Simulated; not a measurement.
# F6NaTl2Au, r2SCAN: a self-consistent calculation at fixed positions

Program: an electronic-structure code (development build), plane waves with its own PAW datasets. The cell is disordered. It was generated, and needn't be a real material.

## Input

Lengths are in Å, energies in eV and positions fractional. Keys for the starting density, mixing and convergence are left out.

```yaml
crystal:
  lattice:
    - [5.748035, 0.787535, 0.754857]
    - [-0.979598, 5.314989, 1.352856]
    - [0.518635, -1.056534, 5.262431]
  atoms:
    - { symbol: F, position: [0.313892, 0.689708, 0.335345] }
    - { symbol: F, position: [0.043346, 0.266169, 0.658781] }
    - { symbol: F, position: [0.473191, 0.939546, 0.110568] }
    - { symbol: F, position: [0.257213, 0.975131, 0.759777] }
    - { symbol: F, position: [0.694927, 0.20211, 0.066909] }
    - { symbol: F, position: [0.485842, 0.397195, 0.291561] }
    - { symbol: Na, position: [0.409431, 0.481734, 0.794091] }
    - { symbol: Tl, position: [0.86561, 0.626427, 0.064511] }
    - { symbol: Tl, position: [0.703816, 0.983619, 0.656618] }
    - { symbol: Au, position: [0.077994, 0.115836, 0.186741] }
kpoints:
  mp_grid: { grid: [3, 3, 4], shift: [0.5, 0.0, 0.5] }
magnetization:
  spin_polarized: false
scf:
  occupations: { method: gaussian, width: 0.0263 }
  lower_state_search: "off"
hamiltonian:
  pseudopotentials: { kind: paw }
  xc: r2scan
basis:
  ecutwfc: 500
```

## Result

- Free energy: -42419.1396 eV per cell, -4241.9140 eV per atom (its zero depends on the PAW datasets)
- Energy extrapolated to zero smearing: -42419.1396 eV per cell
- Valence electrons: 96
- k-points at the start of the run: 18
- Spin: not polarised

Electrons near each atom are the smooth valence density's integral over a sphere (radii in Å: F 0.96, Na 1.40, Tl 1.40, Au 1.40). The spheres may overlap, only waves up to 11 Å⁻¹ are summed, and the values aren't ionic charges.

| Atom | Electrons |
|---|---|
| F 1 | 6.50 |
| F 2 | 6.62 |
| F 3 | 6.57 |
| F 4 | 6.63 |
| F 5 | 6.61 |
| F 6 | 6.55 |
| Na 7 | 8.10 |
| Tl 8 | 11.12 |
| Tl 9 | 11.12 |
| Au 10 | 17.47 |

Long-wave Fourier components of the smooth valence density, as its integral over the cell times exp(-iG·r), in electrons:

| h k l | d, Å | Re | Im |
|---|---|---|---|
| 1 0 0 | 5.738 | 0.10 | -4.14 |
| 0 1 0 | 5.567 | 13.7 | -10.4 |
| 0 0 1 | 5.287 | 14.7 | -9.36 |
| 1 0 1 | 4.331 | 0.19 | 1.04 |
| 1 -1 0 | 4.036 | 7.93 | 8.68 |
| 1 1 0 | 3.957 | 7.13 | -8.49 |
| 0 1 1 | 3.905 | -0.76 | 0.00 |
| 0 1 -1 | 3.766 | 2.44 | -1.55 |
| 1 0 -1 | 3.558 | 4.72 | 9.38 |
| 1 1 1 | 3.443 | -12.7 | -12.8 |
| 1 -1 1 | 3.394 | -8.96 | -16.1 |
| 1 -1 -1 | 3.050 | 5.10 | -10.2 |
| 1 1 -1 | 2.949 | 2.58 | 2.15 |
| 2 0 0 | 2.869 | 4.54 | 0.42 |

This state isn't known to be the ground state.
